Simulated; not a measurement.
# TiGa, PBE: a self-consistent calculation at fixed positions

Program: an electronic-structure code (development build), plane waves with its own PAW datasets. The cell is a known structure type with other elements put in, at an estimated volume. It was generated, and needn't be a real material.

## Input

Lengths are in Å, energies in eV and positions fractional. Keys for the starting density, mixing and convergence are left out.

```yaml
crystal:
  lattice:
    - [0.0, 2.487519, 2.487519]
    - [2.487519, 0.0, 2.487519]
    - [2.487519, 2.487519, 0.0]
  atoms:
    - { symbol: Ti, position: [0.0, 0.0, 0.0] }
    - { symbol: Ga, position: [0.5, 0.5, 0.5] }
kpoints:
  mp_grid: { grid: [6, 6, 6], shift: [0.0, 0.0, 0.0] }
magnetization:
  spin_polarized: false
scf:
  occupations: { method: fermi_dirac, width: 0.1097 }
  lower_state_search: "off"
hamiltonian:
  pseudopotentials: { kind: paw }
  xc: pbe
basis:
  ecutwfc: 420
```

## Result

- Free energy: -6282.6402 eV per cell, -3141.3201 eV per atom (its zero depends on the PAW datasets)
- Energy extrapolated to zero smearing: -6282.6109 eV per cell
- Valence electrons: 25
- k-points at the start of the run: 16
- Spin: not polarised

Electrons near each atom are the smooth valence density's integral over a sphere (radii in Å: Ti 1.40, Ga 1.40). The spheres may overlap, only waves up to 11 Å⁻¹ are summed, and the values aren't ionic charges.

| Atom | Electrons |
|---|---|
| Ti 1 | 11.09 |
| Ga 2 | 12.60 |

Long-wave Fourier components of the smooth valence density, as its integral over the cell times exp(-iG·r), in electrons:

| h k l | d, Å | Re | Im |
|---|---|---|---|
| 0 0 1 | 2.872 | -1.84 | 0.00 |
| 0 1 0 | 2.872 | -1.84 | 0.00 |
| 1 0 0 | 2.872 | -1.84 | 0.00 |
| 1 1 1 | 2.872 | -1.84 | 0.00 |
| 0 1 1 | 2.487 | 14.2 | 0.00 |
| 1 0 1 | 2.487 | 14.2 | 0.00 |
| 1 1 0 | 2.487 | 14.2 | 0.00 |
| 1 2 1 | 1.759 | 10.2 | 0.00 |
| 2 1 1 | 1.759 | 10.2 | 0.00 |
| 0 1 -1 | 1.759 | 10.2 | 0.00 |
| 1 0 -1 | 1.759 | 10.2 | 0.00 |
| 1 1 2 | 1.759 | 10.2 | 0.00 |
| 1 -1 0 | 1.759 | 10.2 | 0.00 |
| 0 1 2 | 1.500 | -2.26 | 0.00 |

This state isn't known to be the ground state.
